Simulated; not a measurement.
# Tl2Sn2Li2CaF8Hf, r2SCAN: a self-consistent calculation at fixed positions

Program: an electronic-structure code (development build), plane waves with its own PAW datasets. The cell is a stack of two films. It was generated, and needn't be a real material.

## Input

Lengths are in Å, energies in eV and positions fractional. Keys for the starting density, mixing and convergence are left out.

```yaml
crystal:
  lattice:
    - [5.009228, 0.032767, 0.068212]
    - [-0.032767, -5.208308, -0.038697]
    - [0.138607, 0.078631, 10.408903]
  atoms:
    - { symbol: Tl, position: [0.400768, 0.47952, 0.316207] }
    - { symbol: Sn, position: [0.401608, 0.989531, 0.111192] }
    - { symbol: Sn, position: [0.897047, 0.472841, 0.108891] }
    - { symbol: Tl, position: [0.89142, 0.97723, 0.315903] }
    - { symbol: Li, position: [0.6014, 0.723181, 0.588588] }
    - { symbol: Ca, position: [0.13615, 0.222978, 0.586711] }
    - { symbol: F, position: [0.913612, 0.874852, 0.69552] }
    - { symbol: F, position: [0.766493, 0.436545, 0.507668] }
    - { symbol: F, position: [0.3243, 0.565514, 0.684228] }
    - { symbol: F, position: [0.467822, 0.025301, 0.500699] }
    - { symbol: F, position: [0.914519, 0.425516, 0.770478] }
    - { symbol: F, position: [0.816475, 0.952696, 0.916569] }
    - { symbol: F, position: [0.343313, 0.045326, 0.769076] }
    - { symbol: F, position: [0.418943, 0.524495, 0.913643] }
    - { symbol: Hf, position: [0.126497, 0.739004, 0.839706] }
    - { symbol: Li, position: [0.623944, 0.211441, 0.854437] }
kpoints:
  mp_grid: { grid: [4, 4, 2], shift: [0.0, 0.5, 0.0] }
magnetization:
  spin_polarized: false
scf:
  occupations: { method: fermi_dirac }
  lower_state_search: "off"
hamiltonian:
  pseudopotentials: { kind: paw }
  xc: r2scan
basis:
  ecutwfc: 500
```

## Result

- Free energy: -59455.1842 eV per cell, -3715.9490 eV per atom (its zero depends on the PAW datasets)
- Energy extrapolated to zero smearing: -59455.1132 eV per cell
- Valence electrons: 152
- k-points at the start of the run: 16
- Spin: not polarised

Electrons near each atom are the smooth valence density's integral over a sphere (radii in Å: Tl 1.40, Sn 1.40, Li 1.40, Ca 1.40, F 0.96, Hf 1.40). The spheres may overlap, only waves up to 11 Å⁻¹ are summed, and the values aren't ionic charges.

| Atom | Electrons |
|---|---|
| Tl 1 | 11.23 |
| Sn 2 | 12.08 |
| Sn 3 | 12.08 |
| Tl 4 | 11.23 |
| Li 5 | 3.50 |
| Ca 6 | 8.53 |
| F 7 | 6.80 |
| F 8 | 6.71 |
| F 9 | 6.81 |
| F 10 | 6.73 |
| F 11 | 6.78 |
| F 12 | 6.78 |
| F 13 | 6.79 |
| F 14 | 6.76 |
| Hf 15 | 24.25 |
| Li 16 | 3.69 |

Long-wave Fourier components of the smooth valence density, as its integral over the cell times exp(-iG·r), in electrons:

| h k l | d, Å | Re | Im |
|---|---|---|---|
| 0 0 1 | 10.405 | 9.81 | 24.1 |
| 0 1 0 | 5.208 | -0.71 | 15.0 |
| 0 0 2 | 5.203 | -17.6 | 11.0 |
| 1 0 0 | 5.008 | 12.0 | -14.1 |
| 0 1 -1 | 4.685 | 16.5 | 18.0 |
| 0 1 1 | 4.630 | -18.2 | 14.5 |
| 1 0 1 | 4.560 | 23.8 | 10.9 |
| 1 0 -1 | 4.466 | -9.33 | -21.2 |
| 0 1 -2 | 3.708 | 18.6 | -12.8 |
| 1 0 2 | 3.657 | -9.68 | 18.1 |
| 0 1 2 | 3.654 | -16.2 | -12.7 |
| 1 -1 0 | 3.632 | -12.9 | -10.7 |
| 1 1 0 | 3.587 | 6.91 | 10.8 |
| 1 0 -2 | 3.561 | -18.6 | 7.65 |

This state isn't known to be the ground state.
